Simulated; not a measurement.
# Fe2In4S8, r2SCAN: a self-consistent calculation at fixed positions

Program: an electronic-structure code (development build), plane waves with its own PAW datasets. The cell is strained, with displaced atoms. It was generated, and needn't be a real material.

## Input

Lengths are in Å, energies in eV and positions fractional. Keys for the starting density, mixing and convergence are left out.

```yaml
crystal:
  lattice:
    - [0.15514, 5.203191, 5.460493]
    - [5.331784, 0.043873, 5.57176]
    - [5.099197, 5.081871, 0.276461]
  atoms:
    - { symbol: Fe, position: [0.004777, 0.014285, 0.990169] }
    - { symbol: Fe, position: [0.237784, 0.264589, 0.258703] }
    - { symbol: In, position: [0.637713, 0.636043, 0.616738] }
    - { symbol: In, position: [0.136283, 0.631042, 0.636943] }
    - { symbol: In, position: [0.622098, 0.610276, 0.130564] }
    - { symbol: In, position: [0.627996, 0.13658, 0.619304] }
    - { symbol: S, position: [0.39048, 0.3876, 0.388681] }
    - { symbol: S, position: [0.405999, 0.878126, 0.878563] }
    - { symbol: S, position: [0.386143, 0.372769, 0.858491] }
    - { symbol: S, position: [0.873052, 0.390916, 0.873591] }
    - { symbol: S, position: [0.845112, 0.392174, 0.368004] }
    - { symbol: S, position: [0.885124, 0.86199, 0.856817] }
    - { symbol: S, position: [0.369763, 0.838043, 0.388261] }
    - { symbol: S, position: [0.874645, 0.857504, 0.41464] }
kpoints:
  mp_grid: { grid: [3, 3, 3], shift: [0.5, 0.5, 0.5] }
magnetization:
  spin_polarized: false
scf:
  occupations: { method: fermi_dirac }
  lower_state_search: "off"
hamiltonian:
  pseudopotentials: { kind: paw }
  xc: r2scan
basis:
  ecutwfc: 500
```

## Result

- Free energy: -38667.4911 eV per cell, -2761.9637 eV per atom (its zero depends on the PAW datasets)
- Energy extrapolated to zero smearing: -38667.3398 eV per cell
- Valence electrons: 132
- k-points at the start of the run: 14
- Spin: not polarised

Electrons near each atom are the smooth valence density's integral over a sphere (radii in Å: Fe 1.40, In 1.40, S 1.32). The spheres may overlap, only waves up to 11 Å⁻¹ are summed, and the values aren't ionic charges.

| Atom | Electrons |
|---|---|
| Fe 1 | 15.28 |
| Fe 2 | 15.24 |
| In 3 | 11.50 |
| In 4 | 11.81 |
| In 5 | 11.78 |
| In 6 | 11.67 |
| S 7 | 5.56 |
| S 8 | 5.47 |
| S 9 | 5.51 |
| S 10 | 5.49 |
| S 11 | 5.54 |
| S 12 | 5.49 |
| S 13 | 5.50 |
| S 14 | 5.48 |

Long-wave Fourier components of the smooth valence density, as the integral over the cell of the density times exp(-iG·r), in electrons:

| h k l | d, Å | Re | Im |
|---|---|---|---|
| 1 1 1 | 6.187 | -4.95 | -5.45 |
| 0 1 0 | 6.124 | -5.33 | 1.69 |
| 1 0 0 | 5.957 | -1.44 | 2.32 |
| 0 0 1 | 5.774 | -3.92 | 3.53 |
| 1 1 0 | 5.365 | 2.30 | -1.20 |
| 0 1 1 | 5.127 | -0.91 | 1.62 |
| 1 0 1 | 5.118 | 1.43 | 0.29 |
| 1 2 1 | 3.852 | 25.4 | -2.85 |
| 2 1 1 | 3.764 | 26.1 | 4.39 |
| 1 -1 0 | 3.653 | 25.0 | 0.57 |
| 0 1 -1 | 3.645 | 25.2 | -5.50 |
| 1 1 2 | 3.592 | 24.8 | -2.89 |
| 1 0 -1 | 3.577 | 24.7 | -2.03 |
| 2 2 1 | 3.301 | 15.4 | -28.9 |

This state isn't known to be the ground state. Spin polarisation was switched off, and a magnetic state may lie much lower.
